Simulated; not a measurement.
# SeZn2Cl6, r2SCAN50: a self-consistent calculation at fixed positions

Program: an electronic-structure code (development build), plane waves with its own PAW datasets. The cell is a known structure type with other elements put in, at an estimated volume. It was generated, and needn't be a real material.

## Input

Lengths are in Å, energies in eV and positions fractional. Keys for the starting density, mixing and convergence are left out.

```yaml
crystal:
  lattice:
    - [0.0, 4.639557, 4.639557]
    - [4.639557, 0.0, 4.639557]
    - [4.639557, 4.639557, 0.0]
  atoms:
    - { symbol: Se, position: [0.0, 0.0, 0.0] }
    - { symbol: Zn, position: [0.25, 0.25, 0.25] }
    - { symbol: Zn, position: [0.75, 0.75, 0.75] }
    - { symbol: Cl, position: [0.76, 0.24, 0.24] }
    - { symbol: Cl, position: [0.24, 0.76, 0.24] }
    - { symbol: Cl, position: [0.24, 0.76, 0.76] }
    - { symbol: Cl, position: [0.76, 0.24, 0.76] }
    - { symbol: Cl, position: [0.24, 0.24, 0.76] }
    - { symbol: Cl, position: [0.76, 0.76, 0.24] }
kpoints:
  mp_grid: { grid: [2, 2, 2], shift: [0, 0, 0] }
magnetization:
  spin_polarized: false
scf:
  occupations: { method: fermi_dirac }
hamiltonian:
  pseudopotentials: { kind: paw }
  xc: r2scan50
basis:
  ecutwfc: 500
```

## Result

The hybrid ran on the mesh above. Its free energy and density were then corrected to a 4×4×4 mesh, by adding the change that an r2SCAN run showed between the two meshes.

- Free energy: -18620.5203 eV per cell, -2068.9467 eV per atom (its zero depends on the PAW datasets)
- Valence electrons: 82
- k-points at the start of the run: 3
- Spin: not polarised

Electrons near each atom are the smooth valence density's integral over a sphere (radii in Å: Se 1.40, Zn 1.40, Cl 1.28). The spheres may overlap, only waves up to 11 Å⁻¹ are summed, and the values aren't ionic charges.

| Atom | Electrons |
|---|---|
| Se 1 | 15.51 |
| Zn 2 | 10.50 |
| Zn 3 | 10.50 |
| Cl 4 | 6.28 |
| Cl 5 | 6.28 |
| Cl 6 | 6.28 |
| Cl 7 | 6.28 |
| Cl 8 | 6.28 |
| Cl 9 | 6.28 |

Long-wave Fourier components of the smooth valence density, as its integral over the cell times exp(-iG·r), in electrons:

| h k l | d, Å | Re | Im |
|---|---|---|---|
| 0 0 1 | 5.357 | 15.8 | 0.00 |
| 0 1 0 | 5.357 | 15.8 | 0.00 |
| 1 0 0 | 5.357 | 15.8 | 0.00 |
| 1 1 1 | 5.357 | 15.8 | 0.00 |
| 0 1 1 | 4.640 | 3.67 | 0.00 |
| 1 0 1 | 4.640 | 3.67 | 0.00 |
| 1 1 0 | 4.640 | 3.67 | 0.00 |
| 0 1 -1 | 3.281 | 20.8 | 0.00 |
| 1 0 -1 | 3.281 | 20.8 | 0.00 |
| 1 1 2 | 3.281 | 20.8 | 0.00 |
| 1 2 1 | 3.281 | 20.8 | 0.00 |
| 1 -1 0 | 3.281 | 20.8 | 0.00 |
| 2 1 1 | 3.281 | 20.8 | 0.00 |
| 0 1 2 | 2.798 | 9.75 | 0.00 |

This state isn't known to be the ground state.
